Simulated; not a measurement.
# Pd2Si2Th, PBE: a self-consistent calculation at fixed positions

Program: an electronic-structure code (development build), plane waves with its own PAW datasets. The cell matches entry 1539346 of the Crystallography Open Database, at 1.014 times its volume per atom.

## Input

Lengths are in Å, energies in eV and positions fractional. Keys for the starting density, mixing and convergence are left out.

```yaml
crystal:
  lattice:
    - [0.0, 4.206979, 0.0]
    - [4.206979, 0.0, 0.0]
    - [2.103489, 2.103489, -4.983667]
  atoms:
    - { symbol: Pd, position: [0.75, 0.25, 0.5] }
    - { symbol: Pd, position: [0.25, 0.75, 0.5] }
    - { symbol: Si, position: [0.375, 0.375, 0.25] }
    - { symbol: Si, position: [0.625, 0.625, 0.75] }
    - { symbol: Th, position: [0.0, 0.0, 0.0] }
kpoints:
  mp_grid: { grid: [5, 5, 4], shift: [0.0, 0.0, 0.5] }
magnetization:
  spin_polarized: false
scf:
  occupations: { method: fermi_dirac }
  lower_state_search: "off"
hamiltonian:
  pseudopotentials: { kind: paw }
  xc: pbe
basis:
  ecutwfc: 420
```

## Result

- Free energy: -28455.6176 eV per cell, -5691.1235 eV per atom (its zero depends on the PAW datasets)
- Energy extrapolated to zero smearing: -28455.5726 eV per cell
- Valence electrons: 56
- k-points at the start of the run: 30
- Spin: not polarised

Electrons near each atom are the smooth valence density's integral over a sphere (radii in Å: Pd 1.40, Si 1.40, Th 1.40). The spheres may overlap, only waves up to 11 Å⁻¹ are summed, and the values aren't ionic charges.

| Atom | Electrons |
|---|---|
| Pd 1 | 17.62 |
| Pd 2 | 17.62 |
| Si 3 | 3.71 |
| Si 4 | 3.71 |
| Th 5 | 8.50 |

Long-wave Fourier components of the smooth valence density, as its integral over the cell times exp(-iG·r), in electrons:

| h k l | d, Å | Re | Im |
|---|---|---|---|
| 0 0 1 | 4.984 | -22.7 | 0.00 |
| 0 1 0 | 3.876 | 3.14 | 0.00 |
| 0 1 1 | 3.876 | 3.13 | 0.00 |
| 1 0 0 | 3.876 | 3.14 | 0.00 |
| 1 0 1 | 3.876 | 3.13 | 0.00 |
| 1 1 1 | 2.975 | -17.4 | 0.00 |
| 1 -1 0 | 2.975 | -17.4 | 0.00 |
| 0 1 2 | 2.607 | 3.60 | 0.00 |
| 0 1 -1 | 2.607 | 3.60 | 0.00 |
| 1 0 2 | 2.607 | 3.60 | 0.00 |
| 1 0 -1 | 2.607 | 3.60 | 0.00 |
| 1 1 2 | 2.554 | 22.6 | 0.00 |
| 1 1 0 | 2.554 | 22.6 | 0.00 |
| 1 -1 1 | 2.554 | 22.6 | 0.00 |

This state isn't known to be the ground state.
